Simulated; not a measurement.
# F12Cl2Nb2, PBE: a self-consistent calculation at fixed positions

Program: an electronic-structure code (development build), plane waves with its own PAW datasets. The cell is a known structure type with other elements put in, then strained and with its atoms displaced. It was generated, and needn't be a real material.

## Input

Lengths are in Å, energies in eV and positions fractional. Keys for the starting density, mixing and convergence are left out.

```yaml
crystal:
  lattice:
    - [4.80985, -0.01959, 0.022288]
    - [-0.01959, 5.006288, 0.020029]
    - [0.043243, 0.03886, 9.761505]
  atoms:
    - { symbol: F, position: [0.291224, 0.121102, 0.096501] }
    - { symbol: F, position: [0.118848, 0.71276, 0.890714] }
    - { symbol: F, position: [0.737734, 0.867526, 0.110754] }
    - { symbol: F, position: [0.876425, 0.281385, 0.895351] }
    - { symbol: F, position: [0.718159, 0.122537, 0.612356] }
    - { symbol: F, position: [0.870405, 0.72374, 0.399838] }
    - { symbol: F, position: [0.285391, 0.855035, 0.608443] }
    - { symbol: F, position: [0.142358, 0.294951, 0.402501] }
    - { symbol: F, position: [0.313334, 0.729098, 0.239779] }
    - { symbol: F, position: [0.685355, 0.716556, 0.756286] }
    - { symbol: F, position: [0.697479, 0.299613, 0.254671] }
    - { symbol: F, position: [0.297729, 0.275364, 0.751935] }
    - { symbol: Cl, position: [0.494439, 0.500768, 0.991984] }
    - { symbol: Cl, position: [0.479007, 0.522959, 0.490264] }
    - { symbol: Nb, position: [0.999702, 0.988171, 0.251966] }
    - { symbol: Nb, position: [0.996866, 0.008, 0.745289] }
kpoints:
  mp_grid: { grid: [4, 4, 2], shift: [0.5, 0.5, 0.5] }
magnetization:
  spin_polarized: false
scf:
  occupations: { method: fermi_dirac }
  lower_state_search: "off"
hamiltonian:
  pseudopotentials: { kind: paw }
  xc: pbe
basis:
  ecutwfc: 420
```

## Result

- Free energy: -20959.8029 eV per cell, -1309.9877 eV per atom (its zero depends on the PAW datasets)
- Energy extrapolated to zero smearing: -20959.5411 eV per cell
- Valence electrons: 124
- k-points at the start of the run: 16
- Spin: not polarised

Electrons near each atom are the smooth valence density's integral over a sphere (radii in Å: F 0.96, Cl 1.28, Nb 1.40). The spheres may overlap, only waves up to 11 Å⁻¹ are summed, and the values aren't ionic charges.

| Atom | Electrons |
|---|---|
| F 1 | 6.58 |
| F 2 | 6.59 |
| F 3 | 6.63 |
| F 4 | 6.60 |
| F 5 | 6.65 |
| F 6 | 6.62 |
| F 7 | 6.62 |
| F 8 | 6.57 |
| F 9 | 6.64 |
| F 10 | 6.62 |
| F 11 | 6.60 |
| F 12 | 6.65 |
| Cl 13 | 5.74 |
| Cl 14 | 5.79 |
| Nb 15 | 11.12 |
| Nb 16 | 11.28 |

Long-wave Fourier components of the smooth valence density, as its integral over the cell times exp(-iG·r), in electrons:

| h k l | d, Å | Re | Im |
|---|---|---|---|
| 0 0 1 | 9.761 | 0.07 | 0.99 |
| 0 1 0 | 5.006 | 15.1 | 2.22 |
| 0 0 2 | 4.880 | -21.3 | 0.74 |
| 1 0 0 | 4.810 | 12.1 | -0.70 |
| 0 1 1 | 4.469 | 2.00 | -0.17 |
| 0 1 -1 | 4.440 | -1.50 | -1.18 |
| 1 0 1 | 4.330 | 0.67 | 1.03 |
| 1 0 -1 | 4.299 | -0.36 | -0.16 |
| 0 1 2 | 3.509 | -14.6 | -22.2 |
| 1 -1 0 | 3.482 | 18.4 | 1.06 |
| 0 1 -2 | 3.481 | -17.1 | 21.1 |
| 1 1 0 | 3.454 | 17.4 | 0.35 |
| 1 0 2 | 3.441 | -11.6 | 16.4 |
| 1 0 -2 | 3.410 | -10.4 | -20.3 |

This state isn't known to be the ground state.
